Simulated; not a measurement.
# Ho3Al9, PBE: a self-consistent calculation at fixed positions

Program: an electronic-structure code (development build), plane waves with its own PAW datasets. The cell is strained, with displaced atoms. It was generated, and needn't be a real material.

## Input

Lengths are in Å, energies in eV and positions fractional. Keys for the starting density, mixing and convergence are left out.

```yaml
crystal:
  lattice:
    - [6.208255, -0.017334, 0.001377]
    - [-3.119139, 5.409366, -0.008726]
    - [0.011578, -3.61105, 7.110528]
  atoms:
    - { symbol: Ho, position: [0.027356, 0.04376, 0.939873] }
    - { symbol: Al, position: [0.493685, 0.0465, 0.022888] }
    - { symbol: Al, position: [0.071508, 0.518062, 0.981309] }
    - { symbol: Al, position: [0.527065, 0.556784, 0.034653] }
    - { symbol: Ho, position: [0.269395, 0.42411, 0.623131] }
    - { symbol: Ho, position: [0.809202, 0.578265, 0.367542] }
    - { symbol: Al, position: [0.353223, 0.627741, 0.353325] }
    - { symbol: Al, position: [0.761844, 0.092302, 0.315534] }
    - { symbol: Al, position: [0.259828, 0.048438, 0.29301] }
    - { symbol: Al, position: [0.26891, 0.993577, 0.676078] }
    - { symbol: Al, position: [0.725885, 0.406556, 0.67965] }
    - { symbol: Al, position: [0.6942, 0.954708, 0.684975] }
kpoints:
  mp_grid: { grid: [4, 4, 3], shift: [0.0, 0.5, 0.5] }
magnetization:
  spin_polarized: false
scf:
  occupations: { method: fermi_dirac }
  lower_state_search: "off"
hamiltonian:
  pseudopotentials: { kind: paw }
  xc: pbe
basis:
  ecutwfc: 420
```

## Result

- Free energy: -38790.2538 eV per cell, -3232.5212 eV per atom (its zero depends on the PAW datasets)
- Energy extrapolated to zero smearing: -38789.2784 eV per cell
- Valence electrons: 90
- k-points at the start of the run: 24
- Spin: not polarised

Electrons near each atom are the smooth valence density's integral over a sphere (radii in Å: Ho 1.40, Al 1.40). The spheres may overlap, only waves up to 11 Å⁻¹ are summed, and the values aren't ionic charges.

| Atom | Electrons |
|---|---|
| Ho 1 | 19.22 |
| Al 2 | 2.09 |
| Al 3 | 2.06 |
| Al 4 | 2.03 |
| Ho 5 | 19.12 |
| Ho 6 | 19.08 |
| Al 7 | 2.08 |
| Al 8 | 2.07 |
| Al 9 | 2.07 |
| Al 10 | 2.20 |
| Al 11 | 2.05 |
| Al 12 | 2.22 |

Long-wave Fourier components of the smooth valence density, as its integral over the cell times exp(-iG·r), in electrons:

| h k l | d, Å | Re | Im |
|---|---|---|---|
| 0 0 1 | 7.105 | -7.87 | 5.86 |
| 0 1 -1 | 5.239 | 21.2 | -10.7 |
| 1 -1 0 | 5.228 | 26.4 | -0.83 |
| 1 0 0 | 5.205 | 17.7 | -4.44 |
| 1 -1 1 | 4.817 | -14.1 | 13.9 |
| 0 1 0 | 4.812 | -11.9 | -4.83 |
| 1 0 -1 | 4.798 | -10.2 | -2.64 |
| 0 1 -2 | 3.799 | 20.6 | -13.1 |
| 1 -1 -1 | 3.788 | 25.9 | -7.44 |
| 1 0 1 | 3.780 | 32.3 | -0.92 |
| 0 0 2 | 3.553 | 9.11 | 9.79 |
| 1 -1 2 | 3.348 | 34.1 | 6.55 |
| 0 1 1 | 3.341 | 40.9 | 2.15 |
| 1 0 -2 | 3.341 | 34.7 | -21.5 |

This state isn't known to be the ground state.
